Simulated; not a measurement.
# LuCu, r2SCAN with spin-orbit coupling: a self-consistent calculation at fixed positions

Program: an electronic-structure code (development build), plane waves with its own PAW datasets. The cell is a known structure type with other elements put in, then strained and with its atoms displaced. It was generated, and needn't be a real material.

## Input

Lengths are in Å, energies in eV and positions fractional. Keys for the starting density, mixing and convergence are left out.

```yaml
crystal:
  lattice:
    - [3.388567, -0.000872, 0.031376]
    - [-0.000872, 3.380831, 0.04092]
    - [0.031376, 0.04092, 3.4403]
  atoms:
    - { symbol: Lu, position: [0.594911, 0.546237, 0.483681] }
    - { symbol: Cu, position: [0.963594, 0.000398, 0.006638], spin: 1, spin_axis: [-0.74653, -0.54453, -0.38232] }
kpoints:
  mp_grid: { grid: [5, 5, 5], shift: [0.0, 0.5, 0.5] }
magnetization:
  noncollinear: true
  spin_orbit: true
scf:
  occupations: { method: fermi_dirac }
hamiltonian:
  pseudopotentials: { kind: paw_fr }
  xc: r2scan
basis:
  ecutwfc: 500
```

## Result

- Free energy: -21348.6014 eV per cell, -10674.3007 eV per atom (its zero depends on the PAW datasets)
- Energy extrapolated to zero smearing: -21348.5811 eV per cell
- Valence electrons: 44
- k-points at the start of the run: 125
- Spin: spinor wavefunctions, with every site's spin moment under 0.01 μB

Electrons near each atom are the smooth valence density's integral over a sphere (radii in Å: Lu 1.40, Cu 1.40). The spheres may overlap, only waves up to 11 Å⁻¹ are summed, and the values aren't ionic charges.

| Atom | Electrons |
|---|---|
| Lu 1 | 22.96 |
| Cu 2 | 18.64 |

Long-wave Fourier components of the smooth valence density, as the integral over the cell of the density times exp(-iG·r), in electrons:

| h k l | d, Å | Re | Im |
|---|---|---|---|
| 0 0 1 | 3.439 | -2.91 | -2.55 |
| 1 0 0 | 3.388 | -0.18 | 13.8 |
| 0 1 0 | 3.380 | -2.16 | 5.22 |
| 0 1 1 | 2.440 | 27.7 | -3.37 |
| 1 0 1 | 2.436 | 25.9 | -4.65 |
| 1 -1 0 | 2.394 | 26.6 | -1.48 |
| 1 1 0 | 2.392 | 21.8 | -8.49 |
| 1 0 -1 | 2.392 | 23.7 | -6.01 |
| 0 1 -1 | 2.382 | 26.4 | -5.09 |
| 1 1 1 | 1.992 | 2.12 | 11.0 |
| 1 -1 -1 | 1.968 | -0.69 | 7.95 |
| 1 -1 1 | 1.961 | -1.22 | 4.59 |
| 1 1 -1 | 1.937 | 3.85 | 13.1 |
| 0 0 2 | 1.720 | 20.2 | 1.30 |

This state isn't known to be the ground state.
